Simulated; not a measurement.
# Fe2Li2Br2, PBE with spin-orbit coupling: a self-consistent calculation at fixed positions

Program: an electronic-structure code (development build), plane waves with its own PAW datasets. The cell is a known structure type with other elements put in, then strained and with its atoms displaced. It was generated, and needn't be a real material.

## Input

Lengths are in Å, energies in eV and positions fractional. Keys for the starting density, mixing and convergence are left out.

```yaml
crystal:
  lattice:
    - [4.112265, -0.006348, 0.001137]
    - [-0.006348, 4.110695, -0.007071]
    - [0.001912, -0.01189, 6.905127]
  atoms:
    - { symbol: Fe, position: [0.022276, 0.953587, 0.008195] }
    - { symbol: Fe, position: [0.479961, 0.494922, 0.015772] }
    - { symbol: Li, position: [0.499921, 0.955918, 0.770962] }
    - { symbol: Li, position: [0.01077, 0.496932, 0.243801] }
    - { symbol: Br, position: [0.526292, 0.92258, 0.246287] }
    - { symbol: Br, position: [0.986443, 0.451728, 0.713227] }
kpoints:
  mp_grid: { grid: [5, 5, 3], shift: [0.0, 0.0, 0.5] }
magnetization:
  noncollinear: true
  spin_orbit: true
scf:
  occupations: { method: fermi_dirac }
hamiltonian:
  pseudopotentials: { kind: paw_fr }
  xc: pbe
basis:
  ecutwfc: 420
```

## Result

- Free energy: -14935.6905 eV per cell, -2489.2818 eV per atom (its zero depends on the PAW datasets)
- Energy extrapolated to zero smearing: -14935.4853 eV per cell
- Valence electrons: 52
- k-points at the start of the run: 38
- Spin: spinor wavefunctions, with every site's spin moment under 0.01 μB

Electrons near each atom are the smooth valence density's integral over a sphere (radii in Å: Fe 1.40, Li 1.40, Br 1.40). The spheres may overlap, only waves up to 11 Å⁻¹ are summed, and the values aren't ionic charges.

| Atom | Electrons |
|---|---|
| Fe 1 | 15.38 |
| Fe 2 | 15.46 |
| Li 3 | 2.69 |
| Li 4 | 2.80 |
| Br 5 | 6.16 |
| Br 6 | 6.02 |

Long-wave Fourier components of the smooth valence density, as its integral over the cell times exp(-iG·r), in electrons:

| h k l | d, Å | Re | Im |
|---|---|---|---|
| 0 0 1 | 6.905 | 29.0 | -2.41 |
| 1 0 0 | 4.112 | 0.11 | -2.62 |
| 0 1 0 | 4.111 | -1.05 | 4.70 |
| 0 1 -1 | 3.538 | -1.75 | 5.66 |
| 1 0 1 | 3.534 | -1.18 | 0.30 |
| 1 0 -1 | 3.532 | -0.98 | -7.15 |
| 0 1 1 | 3.527 | 2.87 | 1.57 |
| 0 0 2 | 3.453 | 13.9 | -5.18 |
| 1 -1 0 | 2.912 | 13.2 | -0.78 |
| 1 1 0 | 2.903 | 13.7 | 1.17 |
| 1 -1 1 | 2.686 | 20.8 | -5.33 |
| 1 -1 -1 | 2.680 | 19.9 | -1.56 |
| 1 1 -1 | 2.678 | 20.1 | 4.80 |
| 1 1 1 | 2.674 | 22.0 | 1.92 |

A later search on this cell and these settings reached a state 271 meV per atom lower, so the state above isn't the ground state.
